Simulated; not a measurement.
# Li4O8Ga4, a composed functional: a self-consistent calculation at fixed positions

Program: an electronic-structure code (development build), plane waves with its own PAW datasets. The cell matches entry 1526802 of the Crystallography Open Database, at 0.986 times its volume per atom.

## Input

Lengths are in Å, energies in eV and positions fractional. Keys for the starting density, mixing and convergence are left out.

```yaml
crystal:
  lattice:
    - [5.370143, 0.0, 0.0]
    - [0.0, 6.337665, 0.0]
    - [0.0, 0.0, 4.98194]
  atoms:
    - { symbol: Li, position: [0.418, 0.128, 0.51] }
    - { symbol: Li, position: [0.582, 0.872, 0.01] }
    - { symbol: Li, position: [0.082, 0.628, 0.01] }
    - { symbol: Li, position: [0.918, 0.372, 0.51] }
    - { symbol: O, position: [0.0682, 0.1117, 0.3695] }
    - { symbol: O, position: [0.9318, 0.8883, 0.8695] }
    - { symbol: O, position: [0.4318, 0.6117, 0.8695] }
    - { symbol: O, position: [0.5682, 0.3883, 0.3695] }
    - { symbol: Ga, position: [0.08226, 0.12627, 0.0] }
    - { symbol: Ga, position: [0.91774, 0.87373, 0.5] }
    - { symbol: Ga, position: [0.41774, 0.62627, 0.5] }
    - { symbol: Ga, position: [0.58226, 0.37373, 0.0] }
    - { symbol: O, position: [0.4069, 0.1376, 0.8937] }
    - { symbol: O, position: [0.5931, 0.8624, 0.3937] }
    - { symbol: O, position: [0.0931, 0.6376, 0.3937] }
    - { symbol: O, position: [0.9069, 0.3624, 0.8937] }
kpoints:
  mp_grid: { grid: [4, 3, 4], shift: [0.0, 0.0, 0.5] }
magnetization:
  spin_polarized: false
scf:
  occupations: { method: fermi_dirac }
  lower_state_search: "off"
hamiltonian:
  pseudopotentials: { kind: paw }
  xc: { exchange: rpbe, correlation: pbe }
basis:
  ecutwfc: 420
```

## Result

- Free energy: -20541.3824 eV per cell, -1283.8364 eV per atom (its zero depends on the PAW datasets)
- Energy extrapolated to zero smearing: -20541.3824 eV per cell
- Valence electrons: 112
- k-points at the start of the run: 12
- Spin: not polarised

Electrons near each atom are the smooth valence density's integral over a sphere (radii in Å: Li 1.40, O 0.95, Ga 1.40). The spheres may overlap, only waves up to 11 Å⁻¹ are summed, and the values aren't ionic charges.

| Atom | Electrons |
|---|---|
| Li 1 | 3.68 |
| Li 2 | 3.68 |
| Li 3 | 3.68 |
| Li 4 | 3.68 |
| O 5 | 5.80 |
| O 6 | 5.80 |
| O 7 | 5.80 |
| O 8 | 5.80 |
| Ga 9 | 13.52 |
| Ga 10 | 13.52 |
| Ga 11 | 13.52 |
| Ga 12 | 13.52 |
| O 13 | 5.80 |
| O 14 | 5.80 |
| O 15 | 5.80 |
| O 16 | 5.80 |

Long-wave Fourier components of the smooth valence density, as its integral over the cell times exp(-iG·r), in electrons:

| h k l | d, Å | Re | Im |
|---|---|---|---|
| 1 1 0 | 4.097 | 23.0 | 0.00 |
| 1 -1 0 | 4.097 | 23.0 | 0.00 |
| 0 1 1 | 3.917 | 0.37 | -25.8 |
| 0 1 -1 | 3.917 | -0.37 | -25.8 |
| 0 2 0 | 3.169 | -0.71 | 0.00 |
| 1 1 1 | 3.164 | -0.07 | -11.3 |
| 1 1 -1 | 3.164 | 0.07 | -11.3 |
| 1 -1 1 | 3.164 | -0.07 | -11.3 |
| 1 -1 -1 | 3.164 | 0.07 | -11.3 |
| 1 2 0 | 2.729 | -36.9 | 0.00 |
| 1 -2 0 | 2.729 | 36.9 | 0.00 |
| 2 0 0 | 2.685 | 38.8 | 0.00 |
| 0 0 2 | 2.491 | 41.8 | 30.4 |
| 2 1 0 | 2.472 | -12.0 | 0.00 |

This state isn't known to be the ground state.
